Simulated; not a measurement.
# Sc4Sb2, PBE: a self-consistent calculation at fixed positions

Program: an electronic-structure code (development build), plane waves with its own PAW datasets. The cell is strained, with displaced atoms. It was generated, and needn't be a real material.

## Input

Lengths are in Å, energies in eV and positions fractional. Keys for the starting density, mixing and convergence are left out.

```yaml
crystal:
  lattice:
    - [4.021077, -0.072923, -0.0998]
    - [-0.072923, 4.327712, 0.029054]
    - [-0.18519, 0.053912, 8.033581]
  atoms:
    - { symbol: Sc, position: [0.751221, 0.228976, 0.992408] }
    - { symbol: Sc, position: [0.242107, 0.754717, 0.994979] }
    - { symbol: Sc, position: [0.234819, 0.222163, 0.345103] }
    - { symbol: Sc, position: [0.748027, 0.737104, 0.6623] }
    - { symbol: Sb, position: [0.254075, 0.264341, 0.723649] }
    - { symbol: Sb, position: [0.748553, 0.771848, 0.283463] }
kpoints:
  mp_grid: { grid: [5, 4, 3], shift: [0.5, 0.5, 0.0] }
magnetization:
  spin_polarized: false
scf:
  occupations: { method: fermi_dirac, width: 0.0733 }
  lower_state_search: "off"
hamiltonian:
  pseudopotentials: { kind: paw }
  xc: pbe
basis:
  ecutwfc: 420
```

## Result

- Free energy: -21516.5035 eV per cell, -3586.0839 eV per atom (its zero depends on the PAW datasets)
- Energy extrapolated to zero smearing: -21516.4546 eV per cell
- Valence electrons: 74
- k-points at the start of the run: 30
- Spin: not polarised

Electrons near each atom are the smooth valence density's integral over a sphere (radii in Å: Sc 1.40, Sb 1.40). The spheres may overlap, only waves up to 11 Å⁻¹ are summed, and the values aren't ionic charges.

| Atom | Electrons |
|---|---|
| Sc 1 | 9.65 |
| Sc 2 | 9.63 |
| Sc 3 | 9.48 |
| Sc 4 | 9.48 |
| Sb 5 | 13.33 |
| Sb 6 | 13.30 |

Long-wave Fourier components of the smooth valence density, as the integral over the cell of the density times exp(-iG·r), in electrons:

| h k l | d, Å | Re | Im |
|---|---|---|---|
| 0 0 1 | 8.026 | 4.06 | 1.17 |
| 0 1 0 | 4.325 | 2.63 | 0.11 |
| 1 0 0 | 4.016 | 0.73 | 0.06 |
| 0 0 2 | 4.013 | -11.1 | 2.47 |
| 0 1 1 | 3.827 | 8.92 | -4.11 |
| 0 1 -1 | 3.788 | -7.54 | 3.79 |
| 1 0 -1 | 3.662 | -7.65 | 0.64 |
| 1 0 1 | 3.525 | 7.70 | -0.97 |
| 1 -1 0 | 2.995 | 17.8 | 1.30 |
| 0 1 2 | 2.960 | 5.32 | 2.14 |
| 0 1 -2 | 2.924 | -4.32 | -2.44 |
| 1 0 -2 | 2.909 | -3.93 | -0.95 |
| 1 1 0 | 2.894 | -17.0 | 0.77 |
| 1 -1 -1 | 2.847 | -22.2 | 0.67 |

This state isn't known to be the ground state.
